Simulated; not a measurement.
# Ho2N2, PBE: a self-consistent calculation at fixed positions

Program: an electronic-structure code (development build), plane waves with its own PAW datasets. The cell is a known structure type with other elements put in, at an estimated volume. It was generated, and needn't be a real material.

## Input

Lengths are in Å, energies in eV and positions fractional. Keys for the starting density, mixing and convergence are left out.

```yaml
crystal:
  lattice:
    - [2.41055029, 2.41055029, 0.0]
    - [-2.41055029, 2.41055029, 0.0]
    - [0.0, 0.0, 4.82110058]
  atoms:
    - { symbol: Ho, position: [0.0, 0.0, 0.0], spin: 4.0 }
    - { symbol: Ho, position: [0.5, 0.5, 0.5], spin: -4.0 }
    - { symbol: "N", position: [0.0, 0.0, 0.5] }
    - { symbol: "N", position: [0.5, 0.5, 0.0] }
kpoints:
  mp_grid: { grid: [5, 5, 4], shift: [0.0, 0.0, 0.5] }
magnetization:
  spin_polarized: true
scf:
  occupations: { method: fermi_dirac }
hamiltonian:
  pseudopotentials: { kind: paw }
  xc: pbe
basis:
  ecutwfc: 420
```

## Result

- Free energy: -23412.5666 eV per cell, -5853.1416 eV per atom (its zero depends on the PAW datasets)
- Energy extrapolated to zero smearing: -23412.5414 eV per cell
- Valence electrons: 52
- k-points at the start of the run: 12
- Spin: collinear
- Total spin moment of the cell: about 0.0 μB

Electrons near each atom are the smooth valence density's integral over a sphere (radii in Å: Ho 1.40, N 1.02). The spheres may overlap, only waves up to 11 Å⁻¹ are summed, and the values aren't ionic charges. The spin moments are the program's own, from other spheres that don't overlap.

| Atom | Electrons | Spin moment, μB |
|---|---|---|
| Ho 1 | 19.05 | 3.84 |
| Ho 2 | 19.05 | -3.84 |
| N 3 | 4.85 | -0.01 |
| N 4 | 4.85 | 0.01 |

Long-wave Fourier components of the smooth valence density, as its integral over the cell times exp(-iG·r), in electrons:

| h k l | d, Å | Re | Im |
|---|---|---|---|
| 0 1 1 | 2.784 | 19.0 | 0.00 |
| 0 1 -1 | 2.784 | 19.0 | 0.00 |
| 1 0 1 | 2.784 | 19.0 | 0.00 |
| 1 0 -1 | 2.784 | 19.0 | 0.00 |
| 0 0 2 | 2.411 | 28.3 | 0.00 |
| 1 1 0 | 2.411 | 28.3 | 0.00 |
| 1 -1 0 | 2.411 | 28.3 | 0.00 |
| 0 2 0 | 1.704 | 17.6 | 0.00 |
| 1 1 2 | 1.704 | 17.6 | 0.00 |
| 1 1 -2 | 1.704 | 17.6 | 0.00 |
| 1 -1 2 | 1.704 | 17.6 | 0.00 |
| 1 -1 -2 | 1.704 | 17.6 | 0.00 |
| 2 0 0 | 1.704 | 17.6 | 0.00 |
| 0 1 3 | 1.454 | 9.38 | 0.00 |

This state isn't known to be the ground state. An open f shell has many self-consistent states, and a run often ends in a higher one.
